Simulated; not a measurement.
# K2Yb2Se4, r2SCAN +U: a self-consistent calculation at fixed positions

Program: an electronic-structure code (development build), plane waves with its own PAW datasets. The cell matches entry 8100307 of the Crystallography Open Database, at 0.979 times its volume per atom.

## Input

Lengths are in Å, energies in eV and positions fractional. Keys for the starting density, mixing and convergence are left out.

```yaml
crystal:
  lattice:
    - [4.08147935, 2.3564363, 15.02268348]
    - [-2.04073968, 1.17821815, 7.51134174]
    - [0.0, -2.35644622, 7.51134174]
  atoms:
    - { symbol: K, position: [0.25, 0.5, 0.5] }
    - { symbol: K, position: [0.75, 0.5, 0.5] }
    - { symbol: Yb, position: [0.0, 0.0, 0.0], spin: 1.0 }
    - { symbol: Yb, position: [0.5, 0.0, 0.0], spin: -1.0 }
    - { symbol: Se, position: [0.13265, 0.2653, 0.2653] }
    - { symbol: Se, position: [0.63265, 0.2653, 0.2653] }
    - { symbol: Se, position: [0.36735, 0.7347, 0.7347] }
    - { symbol: Se, position: [0.86735, 0.7347, 0.7347] }
kpoints:
  mp_grid: { grid: [3, 5, 5], shift: [0.5, 0.0, 0.0] }
magnetization:
  spin_polarized: true
scf:
  occupations: { method: fermi_dirac }
hamiltonian:
  pseudopotentials: { kind: paw }
  xc: r2scan
  hubbard:
    projectors: all-electron-ortho-atomic
    sites: [{ species: Yb, l: f, u_eff: 2.82 }]
basis:
  ecutwfc: 500
```

## Result

- Free energy: -52623.0385 eV per cell, -6577.8798 eV per atom (its zero depends on the PAW datasets)
- Energy extrapolated to zero smearing: -52622.9960 eV per cell
- Valence electrons: 130
- k-points at the start of the run: 24
- Spin: collinear
- Total spin moment of the cell: about 0.0 μB

Electrons near each atom are the smooth valence density's integral over a sphere (radii in Å: K 1.40, Yb 1.40, Se 1.40). The spheres may overlap, only waves up to 11 Å⁻¹ are summed, and the values aren't ionic charges. The spin moments are the program's own, from other spheres that don't overlap.

| Atom | Electrons | Spin moment, μB |
|---|---|---|
| K 1 | 7.87 | 0.00 |
| K 2 | 7.87 | 0.00 |
| Yb 3 | 21.85 | 0.82 |
| Yb 4 | 21.85 | -0.82 |
| Se 5 | 15.20 | 0.01 |
| Se 6 | 15.20 | -0.01 |
| Se 7 | 15.20 | -0.01 |
| Se 8 | 15.20 | 0.01 |

Long-wave Fourier components of the smooth valence density, as its integral over the cell times exp(-iG·r), in electrons:

| h k l | d, Å | Re | Im |
|---|---|---|---|
| 2 1 1 | 7.511 | 45.5 | 0.00 |
| 4 2 2 | 3.756 | 6.58 | 0.00 |
| 0 0 1 | 3.492 | 19.2 | 0.00 |
| 0 1 0 | 3.492 | 19.2 | 0.00 |
| 2 0 0 | 3.492 | 19.2 | 0.00 |
| 0 1 1 | 3.373 | -0.43 | 0.00 |
| 2 1 0 | 3.373 | -0.44 | 0.00 |
| 2 0 1 | 3.373 | -0.44 | 0.00 |
| 2 1 2 | 2.994 | 83.2 | 0.00 |
| 2 2 1 | 2.994 | 83.2 | 0.00 |
| 4 1 1 | 2.994 | 83.2 | 0.00 |
| 2 2 2 | 2.781 | 2.45 | 0.00 |
| 4 1 2 | 2.781 | 2.45 | 0.00 |
| 4 2 1 | 2.781 | 2.45 | 0.00 |

This state isn't known to be the ground state.
